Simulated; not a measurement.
# Ba2Ni2F8, PBE: a self-consistent calculation at fixed positions

Program: an electronic-structure code (development build), plane waves with its own PAW datasets. The cell matches entry 4103705 of the Crystallography Open Database, at 1.009 times its volume per atom.

## Input

Lengths are in Å, energies in eV and positions fractional. Keys for the starting density, mixing and convergence are left out.

```yaml
crystal:
  lattice:
    - [4.171473, 0.0, 0.0]
    - [2.085736, -7.267555, 0.0]
    - [0.0, 0.0, -5.825077]
  atoms:
    - { symbol: Ba, position: [0.14581, 0.70838, 0.24417] }
    - { symbol: Ba, position: [0.85419, 0.29162, 0.74417] }
    - { symbol: Ni, position: [0.41216, 0.17568, 0.2805] }
    - { symbol: Ni, position: [0.58784, 0.82432, 0.7805] }
    - { symbol: F, position: [0.302, 0.396, 0.4826] }
    - { symbol: F, position: [0.698, 0.604, 0.9826] }
    - { symbol: F, position: [0.3329, 0.3342, 0.0107] }
    - { symbol: F, position: [0.6671, 0.6658, 0.5107] }
    - { symbol: F, position: [0.5243, 0.9514, 0.0939] }
    - { symbol: F, position: [0.4757, 0.0486, 0.5939] }
    - { symbol: F, position: [0.9202, 0.1596, 0.2853] }
    - { symbol: F, position: [0.0798, 0.8404, 0.7853] }
kpoints:
  mp_grid: { grid: [5, 3, 3], shift: [0.5, 0.0, 0.5] }
magnetization:
  spin_polarized: false
scf:
  occupations: { method: fermi_dirac }
  lower_state_search: "off"
hamiltonian:
  pseudopotentials: { kind: paw }
  xc: pbe
basis:
  ecutwfc: 420
```

## Result

- Free energy: -30055.4973 eV per cell, -2504.6248 eV per atom (its zero depends on the PAW datasets)
- Energy extrapolated to zero smearing: -30055.3878 eV per cell
- Valence electrons: 112
- k-points at the start of the run: 16
- Spin: not polarised

Electrons near each atom are the smooth valence density's integral over a sphere (radii in Å: Ba 1.40, Ni 1.38, F 0.96). The spheres may overlap, only waves up to 11 Å⁻¹ are summed, and the values aren't ionic charges.

| Atom | Electrons |
|---|---|
| Ba 1 | 7.33 |
| Ba 2 | 7.33 |
| Ni 3 | 17.72 |
| Ni 4 | 17.72 |
| F 5 | 6.71 |
| F 6 | 6.71 |
| F 7 | 6.72 |
| F 8 | 6.72 |
| F 9 | 6.70 |
| F 10 | 6.70 |
| F 11 | 6.68 |
| F 12 | 6.68 |

Long-wave Fourier components of the smooth valence density, as its integral over the cell times exp(-iG·r), in electrons:

| h k l | d, Å | Re | Im |
|---|---|---|---|
| 0 1 0 | 7.268 | 13.6 | 0.00 |
| 0 1 1 | 4.545 | -25.7 | 7.97 |
| 0 1 -1 | 4.545 | 25.7 | 7.97 |
| 1 1 0 | 4.010 | -30.6 | 0.00 |
| 1 0 0 | 4.010 | -30.6 | 0.00 |
| 0 2 0 | 3.634 | -23.4 | 0.00 |
| 1 1 1 | 3.303 | 16.3 | -3.67 |
| 1 1 -1 | 3.303 | -16.3 | -3.67 |
| 1 0 1 | 3.303 | -16.3 | 3.67 |
| 1 0 -1 | 3.303 | 16.3 | 3.67 |
| 1 2 0 | 3.161 | 6.73 | 0.00 |
| 1 -1 0 | 3.161 | 6.73 | 0.00 |
| 0 2 1 | 3.083 | -29.6 | 10.6 |
| 0 2 -1 | 3.083 | 29.6 | 10.6 |

This state isn't known to be the ground state.
